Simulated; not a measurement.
# VCl2, a composed functional: a self-consistent calculation at fixed positions

Program: an electronic-structure code (development build), plane waves with its own PAW datasets. The cell is strained, with displaced atoms. It was generated, and needn't be a real material.

## Input

Lengths are in Å, energies in eV and positions fractional. Keys for the starting density, mixing and convergence are left out.

```yaml
crystal:
  lattice:
    - [1.881073, 3.160935, -0.016967]
    - [-1.873575, 3.156606, -0.07241]
    - [0.089788, -0.083567, 5.948041]
  atoms:
    - { symbol: V, position: [0.93519, 0.023873, 0.992768], spin: 2.0 }
    - { symbol: Cl, position: [0.427063, 0.345976, 0.249572] }
    - { symbol: Cl, position: [0.757355, 0.621474, 0.695004] }
kpoints:
  mp_grid: { grid: [6, 6, 3], shift: [0, 0, 0] }
magnetization:
  spin_polarized: true
scf:
  occupations: { method: fermi_dirac }
hamiltonian:
  pseudopotentials: { kind: paw }
  xc:
    exchange: pbe
    correlation: pbe
    exx: [{ coeff: 0.353, omega: 0.411 }, { coeff: 0.102 }]
basis:
  ecutwfc: 420
```

## Result

- Free energy: -5076.3066 eV per cell, -1692.1022 eV per atom (its zero depends on the PAW datasets)
- Energy extrapolated to zero smearing: -5076.3066 eV per cell
- Valence electrons: 27
- k-points at the start of the run: 56
- Spin: collinear
- Total spin moment of the cell: about 3.0 μB

Electrons near each atom are the smooth valence density's integral over a sphere (radii in Å: V 1.40, Cl 1.28). The spheres may overlap, only waves up to 11 Å⁻¹ are summed, and the values aren't ionic charges. The spin moments are the program's own, from other spheres that don't overlap.

| Atom | Electrons | Spin moment, μB |
|---|---|---|
| V 1 | 11.75 | 2.38 |
| Cl 2 | 6.30 | 0.01 |
| Cl 3 | 6.21 | -0.01 |

Long-wave Fourier components of the smooth valence density, as the integral over the cell of the density times exp(-iG·r), in electrons:

| h k l | d, Å | Re | Im |
|---|---|---|---|
| 0 0 1 | 5.944 | 9.17 | 0.20 |
| 1 0 0 | 3.231 | 4.64 | 5.66 |
| 0 1 0 | 3.222 | 3.63 | -1.84 |
| 1 1 0 | 3.158 | 6.10 | 3.37 |
| 0 0 2 | 2.972 | 2.07 | -1.54 |
| 0 1 -1 | 2.882 | 13.6 | -1.98 |
| 1 0 1 | 2.852 | 2.61 | 5.61 |
| 1 0 -1 | 2.825 | 11.8 | -1.24 |
| 1 1 -1 | 2.822 | 3.32 | 5.19 |
| 0 1 1 | 2.787 | 3.94 | -1.99 |
| 1 1 1 | 2.757 | 13.3 | 0.54 |
| 0 1 -2 | 2.230 | 7.85 | -1.90 |
| 1 0 2 | 2.200 | 8.42 | 2.52 |
| 1 1 -2 | 2.196 | 7.87 | -0.51 |

This state isn't known to be the ground state.
